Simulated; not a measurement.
# BiAs2Cu4, PBE: a self-consistent calculation at fixed positions

Program: an electronic-structure code (development build), plane waves with its own PAW datasets. The cell is a crystal's, with a point defect. It was generated, and needn't be a real material.

## Input

Lengths are in Å, energies in eV and positions fractional. Keys for the starting density, mixing and convergence are left out.

```yaml
crystal:
  lattice:
    - [2.100486, 3.660258, -0.047754]
    - [-1.958931, 3.578531, 0.011072]
    - [-0.156599, -2.45232, 7.56249]
  atoms:
    - { symbol: Bi, position: [0.028882, 0.078475, 0.047446] }
    - { symbol: As, position: [0.281433, 0.156709, 0.732976] }
    - { symbol: As, position: [0.757978, 0.756293, 0.232238] }
    - { symbol: Cu, position: [0.080235, 0.145679, 0.457662] }
    - { symbol: Cu, position: [0.944545, 0.780922, 0.564004] }
    - { symbol: Cu, position: [0.427271, 0.417898, 0.304815] }
    - { symbol: Cu, position: [0.627969, 0.517642, 0.685136] }
kpoints:
  mp_grid: { grid: [5, 5, 3], shift: [0.5, 0.5, 0.5] }
magnetization:
  spin_polarized: false
scf:
  occupations: { method: fermi_dirac }
  lower_state_search: "off"
hamiltonian:
  pseudopotentials: { kind: paw }
  xc: pbe
basis:
  ecutwfc: 420
```

## Result

- Free energy: -48606.7814 eV per cell, -6943.8259 eV per atom (its zero depends on the PAW datasets)
- Energy extrapolated to zero smearing: -48606.7438 eV per cell
- Valence electrons: 121
- k-points at the start of the run: 38
- Spin: not polarised

Electrons near each atom are the smooth valence density's integral over a sphere (radii in Å: Bi 1.40, As 1.40, Cu 1.40). The spheres may overlap, only waves up to 11 Å⁻¹ are summed, and the values aren't ionic charges.

| Atom | Electrons |
|---|---|
| Bi 1 | 12.86 |
| As 2 | 14.57 |
| As 3 | 14.46 |
| Cu 4 | 19.14 |
| Cu 5 | 18.89 |
| Cu 6 | 18.83 |
| Cu 7 | 18.93 |

Long-wave Fourier components of the smooth valence density, as its integral over the cell times exp(-iG·r), in electrons:

| h k l | d, Å | Re | Im |
|---|---|---|---|
| 0 0 1 | 7.548 | -34.6 | -1.94 |
| 0 0 2 | 3.774 | -12.7 | -15.3 |
| 1 1 -1 | 3.577 | -17.0 | -1.28 |
| 1 0 0 | 3.538 | 10.9 | 0.65 |
| 1 0 -1 | 3.460 | -9.15 | 0.99 |
| 0 1 0 | 3.450 | -1.98 | -5.43 |
| 1 1 0 | 3.436 | 4.03 | -8.24 |
| 0 1 -1 | 3.308 | 4.88 | -2.54 |
| 1 1 -2 | 3.061 | 14.0 | -7.30 |
| 1 0 1 | 2.996 | -8.90 | 1.36 |
| 0 1 1 | 2.991 | 5.27 | -1.24 |
| 1 0 -2 | 2.860 | 26.3 | 2.10 |
| 1 1 1 | 2.813 | 14.4 | -4.73 |
| 0 1 -2 | 2.733 | 8.22 | -0.12 |

This state isn't known to be the ground state.
